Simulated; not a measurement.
# Hg2Cl2Se2, HSE06: a self-consistent calculation at fixed positions

Program: an electronic-structure code (development build), plane waves with its own PAW datasets. The cell is a known structure type with other elements put in, at an estimated volume. It was generated, and needn't be a real material.

## Input

Lengths are in Å, energies in eV and positions fractional. Keys for the starting density, mixing and convergence are left out.

```yaml
crystal:
  lattice:
    - [6.252787, 0.0, 0.0]
    - [0.0, 4.285618, 0.0]
    - [-0.20314, 0.0, 8.749536]
  atoms:
    - { symbol: Hg, position: [0.049, 0.25, 0.202] }
    - { symbol: Hg, position: [0.951, 0.75, 0.798] }
    - { symbol: Cl, position: [0.737, 0.25, 0.027] }
    - { symbol: Cl, position: [0.263, 0.75, 0.973] }
    - { symbol: Se, position: [0.351, 0.25, 0.364] }
    - { symbol: Se, position: [0.649, 0.75, 0.636] }
kpoints:
  mp_grid: { grid: [2, 3, 1], shift: [0, 0, 0] }
magnetization:
  spin_polarized: false
scf:
  occupations: { method: fermi_dirac }
hamiltonian:
  pseudopotentials: { kind: paw }
  xc: hse06
basis:
  ecutwfc: 420
```

## Result

The hybrid ran on the mesh above. Its free energy and density were then corrected to a 3×4×2 mesh, by adding the change that a PBE run showed between the two meshes.

- Free energy: -40733.7843 eV per cell, -6788.9640 eV per atom (its zero depends on the PAW datasets)
- Valence electrons: 86
- k-points at the start of the run: 4
- Spin: not polarised

Electrons near each atom are the smooth valence density's integral over a sphere (radii in Å: Hg 1.40, Cl 1.28, Se 1.40). The spheres may overlap, only waves up to 11 Å⁻¹ are summed, and the values aren't ionic charges.

| Atom | Electrons |
|---|---|
| Hg 1 | 18.58 |
| Hg 2 | 18.58 |
| Cl 3 | 6.16 |
| Cl 4 | 6.16 |
| Se 5 | 14.80 |
| Se 6 | 14.80 |

Long-wave Fourier components of the smooth valence density, as its integral over the cell times exp(-iG·r), in electrons:

| h k l | d, Å | Re | Im |
|---|---|---|---|
| 0 0 1 | 8.749 | 4.04 | 0.00 |
| 1 0 0 | 6.251 | 15.4 | 0.00 |
| 1 0 -1 | 5.143 | 43.6 | 0.00 |
| 1 0 1 | 5.031 | -5.34 | 0.00 |
| 0 0 2 | 4.375 | -19.7 | 0.00 |
| 0 1 1 | 3.849 | -48.4 | 0.00 |
| 0 1 -1 | 3.849 | 48.4 | 0.00 |
| 1 0 -2 | 3.624 | -38.1 | 0.00 |
| 1 0 2 | 3.546 | -3.51 | 0.00 |
| 1 1 0 | 3.535 | -19.3 | 0.00 |
| 1 -1 0 | 3.535 | 19.3 | 0.00 |
| 1 1 -1 | 3.292 | 31.5 | 0.00 |
| 1 -1 -1 | 3.292 | -31.5 | 0.00 |
| 1 1 1 | 3.263 | 3.39 | 0.00 |

This state isn't known to be the ground state.
